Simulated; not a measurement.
# CdRu, r2SCAN: a self-consistent calculation at fixed positions

Program: an electronic-structure code (development build), plane waves with its own PAW datasets. The cell is a known structure type with other elements put in, then strained and with its atoms displaced. It was generated, and needn't be a real material.

## Input

Lengths are in Å, energies in eV and positions fractional. Keys for the starting density, mixing and convergence are left out.

```yaml
crystal:
  lattice:
    - [3.0435, 0.003532, 0.004001]
    - [0.003532, 3.047167, 0.007349]
    - [0.004798, 0.008814, 3.62019]
  atoms:
    - { symbol: Cd, position: [0.07303, 0.127995, 0.020093] }
    - { symbol: Ru, position: [0.484001, 0.472935, 0.473666] }
kpoints:
  mp_grid: { grid: [6, 6, 5], shift: [0.5, 0.0, 0.0] }
magnetization:
  spin_polarized: false
scf:
  occupations: { method: gaussian, width: 0.0107 }
  lower_state_search: "off"
hamiltonian:
  pseudopotentials: { kind: paw }
  xc: r2scan
basis:
  ecutwfc: 500
```

## Result

- Free energy: -14156.5188 eV per cell, -7078.2594 eV per atom (its zero depends on the PAW datasets)
- Energy extrapolated to zero smearing: -14156.5186 eV per cell
- Valence electrons: 36
- k-points at the start of the run: 90
- Spin: not polarised

Electrons near each atom are the smooth valence density's integral over a sphere (radii in Å: Cd 1.40, Ru 1.40). The spheres may overlap, only waves up to 11 Å⁻¹ are summed, and the values aren't ionic charges.

| Atom | Electrons |
|---|---|
| Cd 1 | 19.21 |
| Ru 2 | 15.18 |

Long-wave Fourier components of the smooth valence density, as its integral over the cell times exp(-iG·r), in electrons:

| h k l | d, Å | Re | Im |
|---|---|---|---|
| 0 0 1 | 3.620 | 3.83 | -3.76 |
| 0 1 0 | 3.047 | -0.23 | -11.5 |
| 1 0 0 | 3.043 | 2.42 | -7.03 |
| 0 1 1 | 2.337 | 13.4 | -6.37 |
| 1 0 1 | 2.333 | 16.1 | -4.11 |
| 1 0 -1 | 2.327 | 17.5 | -4.03 |
| 0 1 -1 | 2.326 | 15.7 | -6.81 |
| 1 1 0 | 2.156 | 9.32 | -7.83 |
| 1 -1 0 | 2.151 | 16.0 | 2.94 |
| 1 1 1 | 1.857 | -3.10 | -10.4 |
| 1 -1 -1 | 1.850 | 2.49 | 4.96 |
| 1 1 -1 | 1.848 | -1.52 | -8.07 |
| 1 -1 1 | 1.848 | 3.07 | 1.32 |
| 0 0 2 | 1.810 | 12.3 | -0.45 |

This state isn't known to be the ground state.
